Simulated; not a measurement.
# SnTl2As2S6, a composed functional: a self-consistent calculation at fixed positions

Program: an electronic-structure code (development build), plane waves with its own PAW datasets. The cell is disordered. It was generated, and needn't be a real material.

## Input

Lengths are in Å, energies in eV and positions fractional. Keys for the starting density, mixing and convergence are left out.

```yaml
crystal:
  lattice:
    - [6.799195, 1.050345, 1.311793]
    - [-1.357506, 7.038118, 0.772743]
    - [1.003042, 0.645614, 6.629649]
  atoms:
    - { symbol: Sn, position: [0.262243, 0.887202, 0.450922] }
    - { symbol: Tl, position: [0.754965, 0.905267, 0.741509] }
    - { symbol: Tl, position: [0.123026, 0.110267, 0.032751] }
    - { symbol: As, position: [0.661135, 0.175482, 0.346934] }
    - { symbol: As, position: [0.92491, 0.491898, 0.410908] }
    - { symbol: S, position: [0.030346, 0.594383, 0.923488] }
    - { symbol: S, position: [0.713535, 0.793575, 0.231555] }
    - { symbol: S, position: [0.483226, 0.584057, 0.667492] }
    - { symbol: S, position: [0.255138, 0.31809, 0.542617] }
    - { symbol: S, position: [0.702477, 0.359726, 0.900794] }
    - { symbol: S, position: [0.405665, 0.621912, 0.108474] }
kpoints:
  mp_grid: { grid: [3, 3, 3], shift: [0.0, 0.5, 0.0] }
magnetization:
  spin_polarized: false
scf:
  occupations: { method: fermi_dirac }
  lower_state_search: "off"
hamiltonian:
  pseudopotentials: { kind: paw }
  xc: { exchange: r2scan, correlation: pbe }
basis:
  ecutwfc: 500
```

## Result

- Free energy: -44105.8442 eV per cell, -4009.6222 eV per atom (its zero depends on the PAW datasets)
- Energy extrapolated to zero smearing: -44105.6893 eV per cell
- Valence electrons: 106
- k-points at the start of the run: 14
- Spin: not polarised

Electrons near each atom are the smooth valence density's integral over a sphere (radii in Å: Sn 1.40, Tl 1.40, As 1.40, S 1.32). The spheres may overlap, only waves up to 11 Å⁻¹ are summed, and the values aren't ionic charges.

| Atom | Electrons |
|---|---|
| Sn 1 | 11.84 |
| Tl 2 | 11.11 |
| Tl 3 | 11.09 |
| As 4 | 13.50 |
| As 5 | 13.39 |
| S 6 | 4.90 |
| S 7 | 4.97 |
| S 8 | 4.90 |
| S 9 | 4.95 |
| S 10 | 4.89 |
| S 11 | 4.90 |

Long-wave Fourier components of the smooth valence density, as the integral over the cell of the density times exp(-iG·r), in electrons:

| h k l | d, Å | Re | Im |
|---|---|---|---|
| 0 1 0 | 7.080 | 3.29 | -0.45 |
| 1 0 0 | 6.557 | 5.15 | 9.30 |
| 0 0 1 | 6.214 | -14.6 | -10.3 |
| 1 0 1 | 5.598 | 3.71 | -2.59 |
| 0 1 1 | 5.178 | -5.91 | -1.43 |
| 1 -1 0 | 5.018 | -10.0 | -1.29 |
| 1 1 0 | 4.627 | -1.24 | -4.50 |
| 1 1 1 | 4.622 | -1.26 | -4.66 |
| 0 1 -1 | 4.287 | 10.1 | -1.09 |
| 1 -1 1 | 4.191 | 13.6 | 24.8 |
| 1 0 -1 | 3.881 | 3.55 | -1.83 |
| 1 -1 -1 | 3.668 | 29.4 | -10.2 |
| 0 2 0 | 3.540 | 7.42 | -0.78 |
| 2 0 1 | 3.441 | 5.40 | -12.6 |

This state isn't known to be the ground state.
